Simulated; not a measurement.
# PtF2, a composed functional: a self-consistent calculation at fixed positions

Program: an electronic-structure code (development build), plane waves with its own PAW datasets. The cell is a known structure type with other elements put in, at an estimated volume. It was generated, and needn't be a real material.

## Input

Lengths are in Å, energies in eV and positions fractional. Keys for the starting density, mixing and convergence are left out.

```yaml
crystal:
  lattice:
    - [0.0, 2.673025, 2.673025]
    - [2.673025, 0.0, 2.673025]
    - [2.673025, 2.673025, 0.0]
  atoms:
    - { symbol: Pt, position: [0.0, 0.0, 0.0] }
    - { symbol: F, position: [0.25, 0.25, 0.25] }
    - { symbol: F, position: [0.75, 0.75, 0.75] }
kpoints:
  mp_grid: { grid: [4, 4, 4], shift: [0, 0, 0] }
magnetization:
  spin_polarized: false
scf:
  occupations: { method: fermi_dirac, width: 0.0694 }
hamiltonian:
  pseudopotentials: { kind: paw }
  xc:
    exchange: pbe
    correlation: pbe
    exx: { coeff: 0.424, omega: 0.26 }
basis:
  ecutwfc: 420
```

## Result

The hybrid ran on the mesh above. Its free energy and density were then corrected to a 6×6×6 mesh, by adding the change that a PBE run showed between the two meshes.

- Free energy: -14136.5794 eV per cell, -4712.1931 eV per atom (its zero depends on the PAW datasets)
- Valence electrons: 32
- k-points at the start of the run: 8
- Spin: not polarised

Electrons near each atom are the smooth valence density's integral over a sphere (radii in Å: Pt 1.40, F 0.96). The spheres may overlap, only waves up to 11 Å⁻¹ are summed, and the values aren't ionic charges.

| Atom | Electrons |
|---|---|
| Pt 1 | 16.45 |
| F 2 | 6.70 |
| F 3 | 6.70 |

Long-wave Fourier components of the smooth valence density, as its integral over the cell times exp(-iG·r), in electrons:

| h k l | d, Å | Re | Im |
|---|---|---|---|
| 0 0 1 | 3.087 | 11.1 | 0.00 |
| 0 1 0 | 3.087 | 11.1 | 0.00 |
| 1 0 0 | 3.087 | 11.1 | 0.00 |
| 1 1 1 | 3.087 | 11.1 | 0.00 |
| 0 1 1 | 2.673 | -0.55 | 0.00 |
| 1 0 1 | 2.673 | -0.55 | 0.00 |
| 1 1 0 | 2.673 | -0.55 | 0.00 |
| 0 1 -1 | 1.890 | 13.3 | 0.00 |
| 1 0 -1 | 1.890 | 13.3 | 0.00 |
| 1 1 2 | 1.890 | 13.3 | 0.00 |
| 1 2 1 | 1.890 | 13.3 | 0.00 |
| 1 -1 0 | 1.890 | 13.3 | 0.00 |
| 2 1 1 | 1.890 | 13.3 | 0.00 |
| 0 1 2 | 1.612 | 4.14 | 0.00 |

This state isn't known to be the ground state.
